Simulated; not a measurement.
# Ca2Sn2O6, a composed functional: a self-consistent calculation at fixed positions

Program: an electronic-structure code (development build), plane waves with its own PAW datasets. The cell is a known structure type with other elements put in, at an estimated volume, with no exact symmetry. It was generated, and needn't be a real material.

## Input

Lengths are in Å, energies in eV and positions fractional. Keys for the starting density, mixing and convergence are left out.

```yaml
crystal:
  lattice:
    - [2.59893928, -1.82596932, -4.66100971]
    - [0.00878366, 3.03686798, -4.61604472]
    - [3.51097303, 1.78265868, 4.61995112]
  atoms:
    - { symbol: Ca, position: [0.368465, 0.40438, 0.111979] }
    - { symbol: Ca, position: [0.627983, 0.647692, 0.907061] }
    - { symbol: Sn, position: [0.139344, 0.150803, 0.446609] }
    - { symbol: Sn, position: [0.862862, 0.850434, 0.546115] }
    - { symbol: O, position: [0.538874, 0.968282, 0.697213] }
    - { symbol: O, position: [0.208491, 0.620642, 0.735112] }
    - { symbol: O, position: [0.940157, 0.215815, 0.694845] }
    - { symbol: O, position: [0.446847, 0.048156, 0.291145] }
    - { symbol: O, position: [0.7692, 0.427141, 0.277486] }
    - { symbol: O, position: [0.071647, 0.828374, 0.300118] }
kpoints:
  mp_grid: { grid: [4, 4, 4], shift: [0.5, 0.5, 0.5] }
magnetization:
  spin_polarized: false
scf:
  occupations: { method: fermi_dirac }
  lower_state_search: "off"
hamiltonian:
  pseudopotentials: { kind: paw }
  xc: { exchange: { b88: 0.5, rpw86: 0.5 }, correlation: lyp }
basis:
  ecutwfc: 420
```

## Result

- Free energy: -19204.5719 eV per cell, -1920.4572 eV per atom (its zero depends on the PAW datasets)
- Energy extrapolated to zero smearing: -19204.5719 eV per cell
- Valence electrons: 84
- k-points at the start of the run: 32
- Spin: not polarised

Electrons near each atom are the smooth valence density's integral over a sphere (radii in Å: Ca 1.40, Sn 1.40, O 0.95). The spheres may overlap, only waves up to 11 Å⁻¹ are summed, and the values aren't ionic charges.

| Atom | Electrons |
|---|---|
| Ca 1 | 8.71 |
| Ca 2 | 8.60 |
| Sn 3 | 13.28 |
| Sn 4 | 12.79 |
| O 5 | 5.72 |
| O 6 | 5.77 |
| O 7 | 5.79 |
| O 8 | 5.71 |
| O 9 | 5.75 |
| O 10 | 5.94 |

Long-wave Fourier components of the smooth valence density, as its integral over the cell times exp(-iG·r), in electrons:

| h k l | d, Å | Re | Im |
|---|---|---|---|
| 0 0 1 | 5.127 | -16.9 | -1.31 |
| 1 0 0 | 4.642 | 4.98 | -0.92 |
| 1 1 -1 | 4.633 | 5.24 | 1.84 |
| 0 1 0 | 4.505 | 7.24 | 1.93 |
| 1 1 0 | 4.100 | -3.91 | -1.49 |
| 0 1 -1 | 4.074 | -12.1 | 1.28 |
| 1 0 -1 | 4.062 | -12.8 | -1.07 |
| 1 0 1 | 3.039 | -22.5 | 0.71 |
| 1 1 -2 | 3.018 | -22.6 | 0.67 |
| 0 1 1 | 2.956 | -25.4 | 2.20 |
| 2 1 -1 | 2.820 | 11.9 | -0.24 |
| 1 2 -1 | 2.761 | 16.5 | -0.64 |
| 1 -1 0 | 2.753 | 11.3 | -0.37 |
| 0 1 -2 | 2.606 | 4.67 | -0.11 |

This state isn't known to be the ground state.
